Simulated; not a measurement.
# Lu2Au4, r2SCAN: a self-consistent calculation at fixed positions

Program: an electronic-structure code (development build), plane waves with its own PAW datasets. The cell is a known structure type with other elements put in, at an estimated volume, with no exact symmetry. It was generated, and needn't be a real material.

## Input

Lengths are in Å, energies in eV and positions fractional. Keys for the starting density, mixing and convergence are left out.

```yaml
crystal:
  lattice:
    - [-0.04215858, 3.81733023, 3.88409418]
    - [3.85719992, -0.04148384, 3.88341944]
    - [3.85157844, 3.81103402, -0.03586136]
  atoms:
    - { symbol: Lu, position: [0.012966, 0.982114, 0.989882] }
    - { symbol: Lu, position: [0.26229, 0.244453, 0.248763] }
    - { symbol: Au, position: [0.612159, 0.637964, 0.642829] }
    - { symbol: Au, position: [0.118068, 0.625787, 0.622585] }
    - { symbol: Au, position: [0.634334, 0.616728, 0.131815] }
    - { symbol: Au, position: [0.633457, 0.120218, 0.618203] }
kpoints:
  mp_grid: { grid: [4, 4, 4], shift: [0.5, 0.5, 0.5] }
magnetization:
  spin_polarized: false
scf:
  occupations: { method: fermi_dirac }
  lower_state_search: "off"
hamiltonian:
  pseudopotentials: { kind: paw }
  xc: r2scan
basis:
  ecutwfc: 500
```

## Result

- Free energy: -82144.4475 eV per cell, -13690.7413 eV per atom (its zero depends on the PAW datasets)
- Energy extrapolated to zero smearing: -82144.3925 eV per cell
- Valence electrons: 126
- k-points at the start of the run: 32
- Spin: not polarised

Electrons near each atom are the smooth valence density's integral over a sphere (radii in Å: Lu 1.40, Au 1.40). The spheres may overlap, only waves up to 11 Å⁻¹ are summed, and the values aren't ionic charges.

| Atom | Electrons |
|---|---|
| Lu 1 | 22.79 |
| Lu 2 | 22.78 |
| Au 3 | 18.09 |
| Au 4 | 18.07 |
| Au 5 | 18.07 |
| Au 6 | 18.07 |

Long-wave Fourier components of the smooth valence density, as its integral over the cell times exp(-iG·r), in electrons:

| h k l | d, Å | Re | Im |
|---|---|---|---|
| 1 0 0 | 4.488 | -1.70 | 0.02 |
| 0 1 0 | 4.487 | 0.42 | 3.86 |
| 0 0 1 | 4.478 | -0.59 | 2.24 |
| 1 1 1 | 4.423 | 1.13 | -0.46 |
| 1 1 0 | 3.901 | -0.30 | 1.43 |
| 0 1 1 | 3.875 | -4.01 | 2.83 |
| 1 0 1 | 3.835 | 0.08 | 0.92 |
| 1 0 -1 | 2.763 | 32.0 | -2.81 |
| 0 1 -1 | 2.747 | 32.3 | 0.46 |
| 1 -1 0 | 2.743 | 31.7 | -4.00 |
| 1 2 1 | 2.736 | 32.1 | 5.43 |
| 2 1 1 | 2.722 | 32.1 | -3.84 |
| 1 1 2 | 2.709 | 32.1 | 6.86 |
| 1 1 -1 | 2.357 | 25.9 | -28.5 |

This state isn't known to be the ground state.
